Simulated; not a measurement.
# Au2Ge2, a composed functional: a self-consistent calculation at fixed positions

Program: an electronic-structure code (development build), plane waves with its own PAW datasets. The system is an isolated atom, molecule or cluster in a periodic box.

## Input

Lengths are in Å, energies in eV and positions fractional. Keys for the starting density, mixing and convergence are left out.

```yaml
crystal:
  lattice:
    - [9.760503, 0.0, 0.0]
    - [0.0, 11.118071, 0.0]
    - [0.0, 0.0, 9.356007]
  atoms:
    - { symbol: Au, position: [0.579104061, 0.575605111, 0.527958746] }
    - { symbol: Ge, position: [0.36795283, 0.676975927, 0.488817863] }
    - { symbol: Ge, position: [0.63204717, 0.403559808, 0.383860819] }
    - { symbol: Au, position: [0.617992793, 0.323024073, 0.616139181] }
kpoints:
  mp_grid: { grid: [1, 1, 1], shift: [0.0, 0.0, 0.0] }
magnetization:
  spin_polarized: false
scf:
  occupations: { method: fermi_dirac }
  lower_state_search: "off"
hamiltonian:
  pseudopotentials: { kind: paw }
  xc: { exchange: r2scan, correlation: pbesol }
basis:
  ecutwfc: 500
```

## Result

- Free energy: -34963.9319 eV per cell, -8740.9830 eV per atom (its zero depends on the PAW datasets)
- Energy extrapolated to zero smearing: -34963.8048 eV per cell
- Valence electrons: 66
- k-points at the start of the run: 1
- Spin: not polarised

Electrons near each atom are the smooth valence density's integral over a sphere (radii in Å: Au 1.40, Ge 1.40). The spheres may overlap, only waves up to 11 Å⁻¹ are summed, and the values aren't ionic charges.

| Atom | Electrons |
|---|---|
| Au 1 | 17.89 |
| Ge 2 | 12.57 |
| Ge 3 | 12.83 |
| Au 4 | 17.81 |

Long-wave Fourier components of the smooth valence density, as its integral over the cell times exp(-iG·r), in electrons:

| h k l | d, Å | Re | Im |
|---|---|---|---|
| 0 1 0 | 11.118 | -41.4 | -3.62 |
| 1 0 0 | 9.761 | -47.3 | 20.9 |
| 0 0 1 | 9.356 | -54.3 | 5.31 |
| 1 1 0 | 7.335 | 51.0 | -14.5 |
| 1 -1 0 | 7.335 | 9.69 | -17.9 |
| 0 1 1 | 7.159 | 39.3 | -2.52 |
| 0 1 -1 | 7.159 | 29.6 | -1.83 |
| 1 0 1 | 6.754 | 35.7 | -19.1 |
| 1 0 -1 | 6.754 | 42.8 | -9.63 |
| 1 1 1 | 5.772 | -45.0 | 17.4 |
| 1 1 -1 | 5.772 | -38.0 | 11.4 |
| 1 -1 1 | 5.772 | -6.42 | 8.96 |
| 1 -1 -1 | 5.772 | -12.8 | 10.8 |
| 0 2 0 | 5.559 | -3.56 | 1.43 |

This state isn't known to be the ground state.
